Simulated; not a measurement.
# Ge9KP2InAg2Sr, PBE: a self-consistent calculation at fixed positions

Program: an electronic-structure code (development build), plane waves with its own PAW datasets. The cell is a stack of two films. It was generated, and needn't be a real material.

## Input

Lengths are in Å, energies in eV and positions fractional. Keys for the starting density, mixing and convergence are left out.

```yaml
crystal:
  lattice:
    - [6.336248, -0.549505, 0.04656]
    - [-0.960939, 6.317346, 0.05292]
    - [0.07118, 0.086077, 9.260999]
  atoms:
    - { symbol: Ge, position: [0.733532, 0.89476, 0.217033] }
    - { symbol: Ge, position: [0.428614, 0.588697, 0.476386] }
    - { symbol: Ge, position: [0.949209, 0.830775, 0.546044] }
    - { symbol: Ge, position: [0.485106, 0.359736, 0.137312] }
    - { symbol: K, position: [0.962361, 0.357498, 0.343265] }
    - { symbol: P, position: [0.963389, 0.874797, 0.087695] }
    - { symbol: P, position: [0.446783, 0.358072, 0.611094] }
    - { symbol: In, position: [0.484557, 0.721443, 0.034485] }
    - { symbol: Ge, position: [0.017228, 0.179245, 0.021927] }
    - { symbol: Ge, position: [0.185541, 0.768191, 0.189889] }
    - { symbol: Ge, position: [0.541586, 0.138679, 0.504571] }
    - { symbol: Ge, position: [0.371988, 0.568175, 0.755512] }
    - { symbol: Ge, position: [0.367831, 0.227454, 0.880299] }
    - { symbol: Ag, position: [0.113147, 0.88705, 0.819107] }
    - { symbol: Ag, position: [0.629363, 0.887364, 0.821042] }
    - { symbol: Sr, position: [0.881717, 0.409352, 0.820811] }
kpoints:
  mp_grid: { grid: [3, 3, 2], shift: [0.0, 0.5, 0.0] }
magnetization:
  spin_polarized: false
scf:
  occupations: { method: fermi_dirac }
  lower_state_search: "off"
hamiltonian:
  pseudopotentials: { kind: paw }
  xc: pbe
basis:
  ecutwfc: 420
```

## Result

- Free energy: -66011.3324 eV per cell, -4125.7083 eV per atom (its zero depends on the PAW datasets)
- Energy extrapolated to zero smearing: -66011.1950 eV per cell
- Valence electrons: 206
- k-points at the start of the run: 10
- Spin: not polarised

Electrons near each atom are the smooth valence density's integral over a sphere (radii in Å: Ge 1.40, K 1.40, P 1.39, In 1.40, Ag 1.40, Sr 1.40). The spheres may overlap, only waves up to 11 Å⁻¹ are summed, and the values aren't ionic charges.

| Atom | Electrons |
|---|---|
| Ge 1 | 13.42 |
| Ge 2 | 13.19 |
| Ge 3 | 12.44 |
| Ge 4 | 12.75 |
| K 5 | 7.91 |
| P 6 | 6.10 |
| P 7 | 5.95 |
| In 8 | 12.02 |
| Ge 9 | 13.46 |
| Ge 10 | 13.32 |
| Ge 11 | 13.13 |
| Ge 12 | 13.54 |
| Ge 13 | 13.14 |
| Ag 14 | 18.15 |
| Ag 15 | 18.29 |
| Sr 16 | 8.16 |

Long-wave Fourier components of the smooth valence density, as its integral over the cell times exp(-iG·r), in electrons:

| h k l | d, Å | Re | Im |
|---|---|---|---|
| 0 0 1 | 9.259 | 27.4 | 19.1 |
| 0 1 0 | 6.210 | 15.6 | 22.8 |
| 1 0 0 | 6.181 | -21.8 | -11.3 |
| 0 1 1 | 5.206 | 8.83 | 4.41 |
| 1 0 1 | 5.185 | 15.1 | -16.2 |
| 0 1 -1 | 5.110 | 16.3 | -8.30 |
| 1 0 -1 | 5.097 | -5.15 | -3.01 |
| 1 -1 0 | 5.010 | 23.4 | 13.1 |
| 0 0 2 | 4.629 | -3.91 | 6.91 |
| 1 -1 -1 | 4.409 | 6.17 | 3.15 |
| 1 -1 1 | 4.404 | 16.3 | 16.1 |
| 1 1 0 | 3.941 | 23.2 | 26.1 |
| 0 1 2 | 3.748 | 7.10 | -15.5 |
| 1 0 2 | 3.739 | -5.34 | 3.52 |

This state isn't known to be the ground state.
